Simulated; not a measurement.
# Ti4Ca2O8, PBE +U: a self-consistent calculation at fixed positions

Program: an electronic-structure code (development build), plane waves with its own PAW datasets. The cell matches entry 1008077 of the Crystallography Open Database, at 0.999 times its volume per atom.

## Input

Lengths are in Å, energies in eV and positions fractional. Keys for the starting density, mixing and convergence are left out.

```yaml
crystal:
  lattice:
    - [-4.86130343, 0.0, 1.56729182]
    - [0.0, -9.97149439, 0.0]
    - [4.86130343, 0.0, 1.56729182]
  atoms:
    - { symbol: Ti, position: [0.874, 0.935, 0.126], spin: 1.0 }
    - { symbol: Ti, position: [0.126, 0.065, 0.874], spin: 1.0 }
    - { symbol: Ti, position: [0.874, 0.565, 0.126], spin: 1.0 }
    - { symbol: Ti, position: [0.126, 0.435, 0.874], spin: 1.0 }
    - { symbol: Ca, position: [0.616, 0.75, 0.384], spin: 0.0 }
    - { symbol: Ca, position: [0.384, 0.25, 0.616], spin: 0.0 }
    - { symbol: O, position: [0.5, 0.0, 0.5], spin: 0.0 }
    - { symbol: O, position: [0.5, 0.5, 0.5], spin: 0.0 }
    - { symbol: O, position: [0.94, 0.75, 0.06], spin: 0.0 }
    - { symbol: O, position: [0.06, 0.25, 0.94], spin: 0.0 }
    - { symbol: O, position: [0.764, 0.1, 0.236], spin: 0.0 }
    - { symbol: O, position: [0.236, 0.9, 0.764], spin: 0.0 }
    - { symbol: O, position: [0.764, 0.4, 0.236], spin: 0.0 }
    - { symbol: O, position: [0.236, 0.6, 0.764], spin: 0.0 }
kpoints:
  mp_grid: { grid: [6, 2, 6], shift: [0.0, 0.5, 0.0] }
magnetization:
  spin_polarized: true
scf:
  occupations: { method: methfessel_paxton, width: 0.0702 }
hamiltonian:
  pseudopotentials: { kind: paw }
  xc: pbe
  hubbard:
    projectors: all-electron-ortho-atomic
    sites: [{ species: Ti, l: d, u: 6.72, j: 0.62 }]
basis:
  ecutwfc: 420
```

## Result

- Free energy: -18176.9471 eV per cell, -1298.3534 eV per atom (its zero depends on the PAW datasets)
- Energy extrapolated to zero smearing: -18176.9471 eV per cell
- Valence electrons: 116
- k-points at the start of the run: 36 (the crystal's symmetry wasn't imposed)
- Spin: collinear
- Total spin moment of the cell: about 0.0 μB

Electrons near each atom are the smooth valence density's integral over a sphere (radii in Å: Ti 1.40, Ca 1.40, O 0.95). The spheres may overlap, only waves up to 11 Å⁻¹ are summed, and the values aren't ionic charges. The spin moments are the program's own, from other spheres that don't overlap.

| Atom | Electrons | Spin moment, μB |
|---|---|---|
| Ti 1 | 11.55 | -0.67 |
| Ti 2 | 11.55 | 0.67 |
| Ti 3 | 11.55 | 0.67 |
| Ti 4 | 11.55 | -0.67 |
| Ca 5 | 8.66 | 0.00 |
| Ca 6 | 8.66 | 0.00 |
| O 7 | 5.81 | 0.00 |
| O 8 | 5.81 | 0.00 |
| O 9 | 5.81 | 0.00 |
| O 10 | 5.81 | 0.00 |
| O 11 | 5.81 | 0.02 |
| O 12 | 5.81 | -0.02 |
| O 13 | 5.81 | -0.02 |
| O 14 | 5.81 | 0.02 |

Long-wave Fourier components of the smooth valence density, as its integral over the cell times exp(-iG·r), in electrons:

| h k l | d, Å | Re | Im |
|---|---|---|---|
| 0 2 0 | 4.986 | 17.5 | 0.00 |
| 1 0 -1 | 4.861 | -1.51 | 0.00 |
| 1 1 -1 | 4.370 | -5.06 | 0.00 |
| 1 -1 -1 | 4.370 | 5.06 | 0.00 |
| 1 2 -1 | 3.481 | -5.03 | 0.00 |
| 1 -2 -1 | 3.481 | -5.03 | 0.00 |
| 0 0 1 | 2.983 | 12.7 | 0.00 |
| 1 0 0 | 2.983 | 12.7 | 0.00 |
| 0 1 1 | 2.858 | 7.90 | 0.00 |
| 0 1 -1 | 2.858 | -7.90 | 0.00 |
| 1 1 0 | 2.858 | -7.90 | 0.00 |
| 1 -1 0 | 2.858 | 7.90 | 0.00 |
| 1 3 -1 | 2.744 | -27.0 | 0.00 |
| 1 -3 -1 | 2.744 | 27.0 | 0.00 |

This state isn't known to be the ground state.
